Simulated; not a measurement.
# NC6H7, PBE: a self-consistent calculation at fixed positions

Program: an electronic-structure code (development build), plane waves with its own PAW datasets. The system is an isolated atom, molecule or cluster in a periodic box.

## Input

Lengths are in Å, energies in eV and positions fractional. Keys for the starting density, mixing and convergence are left out.

```yaml
crystal:
  lattice:
    - [13.143962, 0.0, 0.0]
    - [0.0, 11.942946, 0.0]
    - [0.0, 0.0, 12.194193]
  atoms:
    - { symbol: "N", position: [0.555156138, 0.564199303, 0.546551021] }
    - { symbol: C, position: [0.474547769, 0.599271399, 0.611221817] }
    - { symbol: C, position: [0.384707144, 0.543740874, 0.618467035] }
    - { symbol: C, position: [0.371439595, 0.448876348, 0.550747047] }
    - { symbol: C, position: [0.455739578, 0.401213864, 0.477149443] }
    - { symbol: C, position: [0.54495301, 0.466067214, 0.487195596] }
    - { symbol: C, position: [0.637241302, 0.423067867, 0.409035471] }
    - { symbol: H, position: [0.486701468, 0.664536493, 0.671448306] }
    - { symbol: H, position: [0.318189741, 0.568557115, 0.670362082] }
    - { symbol: H, position: [0.304810876, 0.40439476, 0.54641205] }
    - { symbol: H, position: [0.447426517, 0.337016282, 0.44351836] }
    - { symbol: H, position: [0.630519615, 0.458290237, 0.328551694] }
    - { symbol: H, position: [0.637306989, 0.335463507, 0.413306101] }
    - { symbol: H, position: [0.695189124, 0.465493232, 0.446011414] }
kpoints:
  mp_grid: { grid: [1, 1, 1], shift: [0.0, 0.0, 0.0] }
magnetization:
  spin_polarized: false
scf:
  occupations: { method: fixed }
  lower_state_search: "off"
hamiltonian:
  pseudopotentials: { kind: paw }
  xc: pbe
basis:
  ecutwfc: 420
```

## Result

- Free energy: -1998.8049 eV per cell, -142.7718 eV per atom (its zero depends on the PAW datasets)
- Valence electrons: 36
- k-points at the start of the run: 1
- Spin: not polarised

Electrons near each atom are the smooth valence density's integral over a sphere (radii in Å: N 1.02, C 1.06, H 0.66). The spheres may overlap, only waves up to 11 Å⁻¹ are summed, and the values aren't ionic charges.

| Atom | Electrons |
|---|---|
| N 1 | 5.31 |
| C 2 | 4.78 |
| C 3 | 4.70 |
| C 4 | 4.49 |
| C 5 | 4.69 |
| C 6 | 4.58 |
| C 7 | 4.66 |
| H 8 | 0.89 |
| H 9 | 0.83 |
| H 10 | 0.96 |
| H 11 | 1.19 |
| H 12 | 0.89 |
| H 13 | 0.93 |
| H 14 | 0.97 |

Long-wave Fourier components of the smooth valence density, as its integral over the cell times exp(-iG·r), in electrons:

| h k l | d, Å | Re | Im |
|---|---|---|---|
| 1 0 0 | 13.144 | -28.3 | -1.07 |
| 0 0 1 | 12.194 | -30.1 | 4.74 |
| 0 1 0 | 11.943 | -30.4 | -2.19 |
| 1 0 1 | 8.940 | 29.9 | -3.65 |
| 1 0 -1 | 8.940 | 17.7 | 4.85 |
| 1 1 0 | 8.839 | 24.8 | 1.79 |
| 1 -1 0 | 8.839 | 22.7 | 0.16 |
| 0 1 1 | 8.532 | 20.2 | -1.24 |
| 0 1 -1 | 8.532 | 30.9 | 6.97 |
| 1 1 1 | 7.157 | -21.3 | 0.84 |
| 1 1 -1 | 7.157 | -19.6 | -4.98 |
| 1 -1 1 | 7.157 | -29.6 | 5.28 |
| 1 -1 -1 | 7.157 | -10.1 | -3.25 |
| 2 0 0 | 6.572 | 12.0 | 1.24 |

This state isn't known to be the ground state.
